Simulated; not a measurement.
# SrGa4, a composed functional: a self-consistent calculation at fixed positions

Program: an electronic-structure code (development build), plane waves with its own PAW datasets. The cell is strained, with displaced atoms. It was generated, and needn't be a real material.

## Input

Lengths are in Å, energies in eV and positions fractional. Keys for the starting density, mixing and convergence are left out.

```yaml
crystal:
  lattice:
    - [0.026505, 4.330379, 0.015064]
    - [4.335489, 0.026505, 0.008659]
    - [2.170552, 2.16027, -5.440801]
  atoms:
    - { symbol: Sr, position: [0.019845, 0.985766, 0.948847] }
    - { symbol: Ga, position: [0.72044, 0.21203, 0.52714] }
    - { symbol: Ga, position: [0.295402, 0.723265, 0.480797] }
    - { symbol: Ga, position: [0.404495, 0.418082, 0.228035] }
    - { symbol: Ga, position: [0.611861, 0.588527, 0.752187] }
kpoints:
  mp_grid: { grid: [5, 5, 4], shift: [0.0, 0.5, 0.0] }
magnetization:
  spin_polarized: false
scf:
  occupations: { method: fermi_dirac, width: 0.0371 }
  lower_state_search: "off"
hamiltonian:
  pseudopotentials: { kind: paw }
  xc: { exchange: { rpbe: 0.89, rpw86: 0.11 }, correlation: pbe }
basis:
  ecutwfc: 420
```

## Result

- Free energy: -18720.7481 eV per cell, -3744.1496 eV per atom (its zero depends on the PAW datasets)
- Energy extrapolated to zero smearing: -18720.7448 eV per cell
- Valence electrons: 62
- k-points at the start of the run: 51
- Spin: not polarised

Electrons near each atom are the smooth valence density's integral over a sphere (radii in Å: Sr 1.40, Ga 1.40). The spheres may overlap, only waves up to 11 Å⁻¹ are summed, and the values aren't ionic charges.

| Atom | Electrons |
|---|---|
| Sr 1 | 8.10 |
| Ga 2 | 12.17 |
| Ga 3 | 12.16 |
| Ga 4 | 12.17 |
| Ga 5 | 12.30 |

Long-wave Fourier components of the smooth valence density, as its integral over the cell times exp(-iG·r), in electrons:

| h k l | d, Å | Re | Im |
|---|---|---|---|
| 0 0 1 | 5.452 | -13.7 | 3.06 |
| 0 1 0 | 4.034 | -11.1 | 1.07 |
| 1 0 0 | 4.034 | -15.3 | 0.32 |
| 0 1 1 | 4.023 | -4.09 | 2.40 |
| 1 0 1 | 4.015 | -6.01 | 0.93 |
| 1 1 1 | 3.083 | 3.90 | -1.20 |
| 1 -1 0 | 3.045 | 5.29 | 2.98 |
| 1 0 -1 | 2.793 | 19.7 | -3.04 |
| 0 1 -1 | 2.791 | 8.76 | -2.32 |
| 0 1 2 | 2.780 | 12.2 | 3.50 |
| 1 0 2 | 2.775 | 16.7 | 2.85 |
| 0 0 2 | 2.726 | 2.72 | -0.49 |
| 1 1 0 | 2.692 | 26.6 | 1.90 |
| 1 1 2 | 2.675 | 16.2 | 3.82 |

This state isn't known to be the ground state.
